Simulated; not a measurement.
# F6ReK, a composed functional: a self-consistent calculation at fixed positions

Program: an electronic-structure code (development build), plane waves with its own PAW datasets. The cell is a crystal's, with a point defect. It was generated, and needn't be a real material.

## Input

Lengths are in Å, energies in eV and positions fractional. Keys for the starting density, mixing and convergence are left out.

```yaml
crystal:
  lattice:
    - [2.953538, 5.010449, 0.062152]
    - [-2.88727, 4.972189, -0.029982]
    - [0.072262, 0.014567, 4.538137]
  atoms:
    - { symbol: F, position: [0.161078, 0.6735, 0.774133] }
    - { symbol: F, position: [0.165522, 0.158002, 0.759045] }
    - { symbol: F, position: [0.686428, 0.165377, 0.763837] }
    - { symbol: F, position: [0.834896, 0.322344, 0.22302] }
    - { symbol: F, position: [0.328083, 0.832638, 0.207704] }
    - { symbol: F, position: [0.852003, 0.821656, 0.216843] }
    - { symbol: Re, position: [0.990692, 0.003143, 0.009583] }
    - { symbol: K, position: [0.339573, 0.32229, 0.290517] }
kpoints:
  mp_grid: { grid: [4, 4, 4], shift: [0.0, 0.0, 0.0] }
magnetization:
  spin_polarized: false
scf:
  occupations: { method: fermi_dirac }
  lower_state_search: "off"
hamiltonian:
  pseudopotentials: { kind: paw }
  xc:
    exchange: { pbe: { weight: 1.0, kappa: 0.616, mu: 0.1364 } }
    correlation: lyp
basis:
  ecutwfc: 420
```

## Result

- Free energy: -17049.4032 eV per cell, -2131.1754 eV per atom (its zero depends on the PAW datasets)
- Energy extrapolated to zero smearing: -17049.2260 eV per cell
- Valence electrons: 66
- k-points at the start of the run: 36
- Spin: not polarised

Electrons near each atom are the smooth valence density's integral over a sphere (radii in Å: F 0.96, Re 1.40, K 1.40). The spheres may overlap, only waves up to 11 Å⁻¹ are summed, and the values aren't ionic charges.

| Atom | Electrons |
|---|---|
| F 1 | 6.68 |
| F 2 | 6.67 |
| F 3 | 6.68 |
| F 4 | 6.71 |
| F 5 | 6.67 |
| F 6 | 6.71 |
| Re 7 | 14.37 |
| K 8 | 7.81 |

Long-wave Fourier components of the smooth valence density, as its integral over the cell times exp(-iG·r), in electrons:

| h k l | d, Å | Re | Im |
|---|---|---|---|
| 1 0 0 | 5.068 | 15.9 | -5.34 |
| 0 1 0 | 5.011 | 15.3 | -6.03 |
| 1 1 0 | 4.991 | 15.9 | 6.10 |
| 0 0 1 | 4.536 | 15.0 | -6.59 |
| 1 0 1 | 3.433 | 15.0 | 4.06 |
| 0 1 -1 | 3.404 | 5.69 | 0.14 |
| 1 1 1 | 3.367 | 6.70 | 1.52 |
| 1 1 -1 | 3.347 | 15.0 | -3.52 |
| 1 0 -1 | 3.330 | 5.90 | -0.82 |
| 0 1 1 | 3.324 | 14.8 | 5.10 |
| 1 -1 0 | 2.919 | 1.88 | -0.63 |
| 2 1 0 | 2.907 | 2.10 | 2.52 |
| 1 2 0 | 2.875 | 1.90 | -0.90 |
| 2 0 0 | 2.534 | -9.67 | 5.44 |

This state isn't known to be the ground state.
